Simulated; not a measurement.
# PrBi, r2SCAN: a self-consistent calculation at fixed positions

Program: an electronic-structure code (development build), plane waves with its own PAW datasets. The cell matches entry 9008699 of the Crystallography Open Database, at 1.030 times its volume per atom.

## Input

Lengths are in Å, energies in eV and positions fractional. Keys for the starting density, mixing and convergence are left out.

```yaml
crystal:
  lattice:
    - [0.0, 3.25596, 3.25596]
    - [3.25596, 0.0, 3.25596]
    - [3.25596, 3.25596, 0.0]
  atoms:
    - { symbol: Pr, position: [0.0, 0.0, 0.0] }
    - { symbol: Bi, position: [0.5, 0.5, 0.5] }
kpoints:
  mp_grid: { grid: [5, 5, 5], shift: [0.0, 0.0, 0.0] }
magnetization:
  spin_polarized: false
scf:
  occupations: { method: fermi_dirac }
  lower_state_search: standard
hamiltonian:
  pseudopotentials: { kind: paw }
  xc: r2scan
basis:
  ecutwfc: 500
```

## Result

- Free energy: -19360.6183 eV per cell, -9680.3091 eV per atom (its zero depends on the PAW datasets)
- Energy extrapolated to zero smearing: -19360.4402 eV per cell
- Valence electrons: 28
- k-points at the start of the run: 63 (the crystal's symmetry wasn't imposed)
- Spin: not polarised

Electrons near each atom are the smooth valence density's integral over a sphere (radii in Å: Pr 1.40, Bi 1.40). The spheres may overlap, only waves up to 11 Å⁻¹ are summed, and the values aren't ionic charges.

| Atom | Electrons |
|---|---|
| Pr 1 | 10.34 |
| Bi 2 | 13.08 |

Long-wave Fourier components of the smooth valence density, as its integral over the cell times exp(-iG·r), in electrons:

| h k l | d, Å | Re | Im |
|---|---|---|---|
| 0 0 1 | 3.760 | -2.58 | 0.00 |
| 0 1 0 | 3.760 | -2.58 | 0.00 |
| 1 0 0 | 3.760 | -2.58 | 0.00 |
| 1 1 1 | 3.760 | -2.58 | 0.00 |
| 0 1 1 | 3.256 | 14.8 | 0.00 |
| 1 0 1 | 3.256 | 14.8 | 0.00 |
| 1 1 0 | 3.256 | 14.8 | 0.00 |
| 0 1 -1 | 2.302 | 9.03 | 0.00 |
| 1 0 -1 | 2.302 | 9.04 | 0.00 |
| 1 1 2 | 2.302 | 9.04 | 0.00 |
| 1 -1 0 | 2.302 | 9.03 | 0.00 |
| 1 2 1 | 2.302 | 9.03 | 0.00 |
| 2 1 1 | 2.302 | 9.04 | 0.00 |
| 0 1 2 | 1.963 | -1.77 | 0.00 |

This state isn't known to be the ground state.
